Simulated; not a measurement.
# Sr2MgC2O6, a composed functional: a self-consistent calculation at fixed positions

Program: an electronic-structure code (development build), plane waves with its own PAW datasets. The cell is a known structure type with other elements put in, at an estimated volume. It was generated, and needn't be a real material.

## Input

Lengths are in Å, energies in eV and positions fractional. Keys for the starting density, mixing and convergence are left out.

```yaml
crystal:
  lattice:
    - [5.18749, 0.0, 0.0]
    - [-2.593745, 4.492501, 0.0]
    - [-2.593745, 1.497497, 5.740322]
  atoms:
    - { symbol: Sr, position: [0.196, 0.804, 0.588] }
    - { symbol: Sr, position: [0.804, 0.196, 0.412] }
    - { symbol: Mg, position: [0.0, 0.0, 0.0] }
    - { symbol: C, position: [0.41, 0.59, 0.23] }
    - { symbol: C, position: [0.59, 0.41, 0.77] }
    - { symbol: O, position: [0.703, 0.682, 0.23] }
    - { symbol: O, position: [0.318, 0.791, 0.23] }
    - { symbol: O, position: [0.209, 0.297, 0.23] }
    - { symbol: O, position: [0.297, 0.318, 0.77] }
    - { symbol: O, position: [0.682, 0.209, 0.77] }
    - { symbol: O, position: [0.791, 0.703, 0.77] }
kpoints:
  mp_grid: { grid: [4, 4, 3], shift: [0.0, 0.0, 0.0] }
magnetization:
  spin_polarized: false
scf:
  occupations: { method: fermi_dirac }
  lower_state_search: "off"
hamiltonian:
  pseudopotentials: { kind: paw }
  xc: { exchange: { slater: 0.17, rpw86: 0.83 }, correlation: lyp }
total_charge: -1
basis:
  ecutwfc: 420
```

## Result

- Free energy: -12940.1592 eV per cell, -1176.3781 eV per atom (its zero depends on the PAW datasets)
- Energy extrapolated to zero smearing: -12940.0576 eV per cell
- Valence electrons: 75
- k-points at the start of the run: 26
- Spin: not polarised

Electrons near each atom are the smooth valence density's integral over a sphere (radii in Å: Sr 1.40, Mg 1.40, C 1.06, O 0.95). The spheres may overlap, only waves up to 11 Å⁻¹ are summed, and the values aren't ionic charges.

| Atom | Electrons |
|---|---|
| Sr 1 | 8.25 |
| Sr 2 | 8.25 |
| Mg 3 | 9.37 |
| C 4 | 5.47 |
| C 5 | 5.47 |
| O 6 | 5.94 |
| O 7 | 5.94 |
| O 8 | 5.94 |
| O 9 | 5.94 |
| O 10 | 5.94 |
| O 11 | 5.94 |

Long-wave Fourier components of the smooth valence density, as its integral over the cell times exp(-iG·r), in electrons:

| h k l | d, Å | Re | Im |
|---|---|---|---|
| 0 0 1 | 5.740 | 0.72 | 0.00 |
| 1 0 0 | 4.347 | 2.88 | 0.00 |
| 1 -1 -1 | 4.347 | 2.88 | 0.00 |
| 0 1 0 | 4.347 | 2.88 | 0.00 |
| 1 -1 0 | 3.983 | 9.46 | 0.00 |
| 1 0 -1 | 3.983 | 9.46 | 0.00 |
| 0 1 1 | 3.983 | 9.46 | 0.00 |
| 1 0 1 | 3.108 | -2.40 | 0.00 |
| 0 1 -1 | 3.108 | -2.40 | 0.00 |
| 1 -1 -2 | 3.108 | -2.40 | 0.00 |
| 0 0 2 | 2.870 | -18.1 | 0.00 |
| 0 1 2 | 2.733 | 24.0 | 0.00 |
| 1 0 -2 | 2.733 | 24.0 | 0.00 |
| 1 -1 1 | 2.733 | 24.0 | 0.00 |

This state isn't known to be the ground state.
